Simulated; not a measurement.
# Ba2O6NH3, PBE: a self-consistent calculation at fixed positions

Program: an electronic-structure code (development build), plane waves with its own PAW datasets. The cell comes from a database entry, at a slightly scaled volume.

## Input

Lengths are in Å, energies in eV and positions fractional. Keys for the starting density, mixing and convergence are left out.

```yaml
crystal:
  lattice:
    - [3.444531, 5.966102, 0.0]
    - [-3.444531, 5.966102, 0.0]
    - [0.0, 0.0, 3.792979]
  atoms:
    - { symbol: Ba, position: [0.3333, 0.3334, 0.0] }
    - { symbol: Ba, position: [0.6667, 0.6666, 0.0] }
    - { symbol: O, position: [0.1796, 0.0, 0.0] }
    - { symbol: O, position: [0.0, 0.8204, 0.0] }
    - { symbol: O, position: [0.8204, 0.1796, 0.0] }
    - { symbol: "N", position: [0.0, 0.0, 0.0] }
    - { symbol: O, position: [0.4486, 0.5514, 0.5] }
    - { symbol: O, position: [0.5514, 0.0, 0.5] }
    - { symbol: O, position: [0.0, 0.4486, 0.5] }
    - { symbol: H, position: [0.308161, 0.691839, 0.5] }
    - { symbol: H, position: [0.691839, 0.0, 0.5] }
    - { symbol: H, position: [0.0, 0.308161, 0.5] }
kpoints:
  mp_grid: { grid: [3, 3, 5], shift: [0.0, 0.0, 0.0] }
magnetization:
  spin_polarized: false
scf:
  occupations: { method: fermi_dirac, width: 0.0273 }
  lower_state_search: "off"
hamiltonian:
  pseudopotentials: { kind: paw }
  xc: pbe
basis:
  ecutwfc: 420
```

## Result

- Free energy: -15739.0271 eV per cell, -1311.5856 eV per atom (its zero depends on the PAW datasets)
- Energy extrapolated to zero smearing: -15739.0271 eV per cell
- Valence electrons: 64
- k-points at the start of the run: 12
- Spin: not polarised

Electrons near each atom are the smooth valence density's integral over a sphere (radii in Å: Ba 1.40, O 0.95, N 1.02, H 0.66). The spheres may overlap, only waves up to 11 Å⁻¹ are summed, and the values aren't ionic charges.

| Atom | Electrons |
|---|---|
| Ba 1 | 7.39 |
| Ba 2 | 7.39 |
| O 3 | 6.02 |
| O 4 | 6.02 |
| O 5 | 6.02 |
| N 6 | 6.93 |
| O 7 | 5.82 |
| O 8 | 5.82 |
| O 9 | 5.82 |
| H 10 | 1.07 |
| H 11 | 1.07 |
| H 12 | 1.07 |

Long-wave Fourier components of the smooth valence density, as its integral over the cell times exp(-iG·r), in electrons:

| h k l | d, Å | Re | Im |
|---|---|---|---|
| 0 1 0 | 5.966 | 2.30 | 0.00 |
| 1 0 0 | 5.966 | 2.31 | 0.00 |
| 1 1 0 | 5.966 | 2.31 | 0.00 |
| 0 0 1 | 3.793 | 11.0 | 0.00 |
| 1 2 0 | 3.445 | 6.62 | 2.73 |
| 1 -1 0 | 3.445 | 6.62 | 2.73 |
| 2 1 0 | 3.445 | 6.62 | -2.73 |
| 0 1 1 | 3.201 | 11.9 | 0.00 |
| 0 1 -1 | 3.201 | 11.9 | 0.00 |
| 1 0 1 | 3.201 | 11.9 | 0.00 |
| 1 0 -1 | 3.201 | 11.9 | 0.00 |
| 1 1 1 | 3.201 | 11.9 | 0.00 |
| 1 1 -1 | 3.201 | 11.9 | 0.00 |
| 0 2 0 | 2.983 | 9.76 | 0.00 |

This state isn't known to be the ground state.
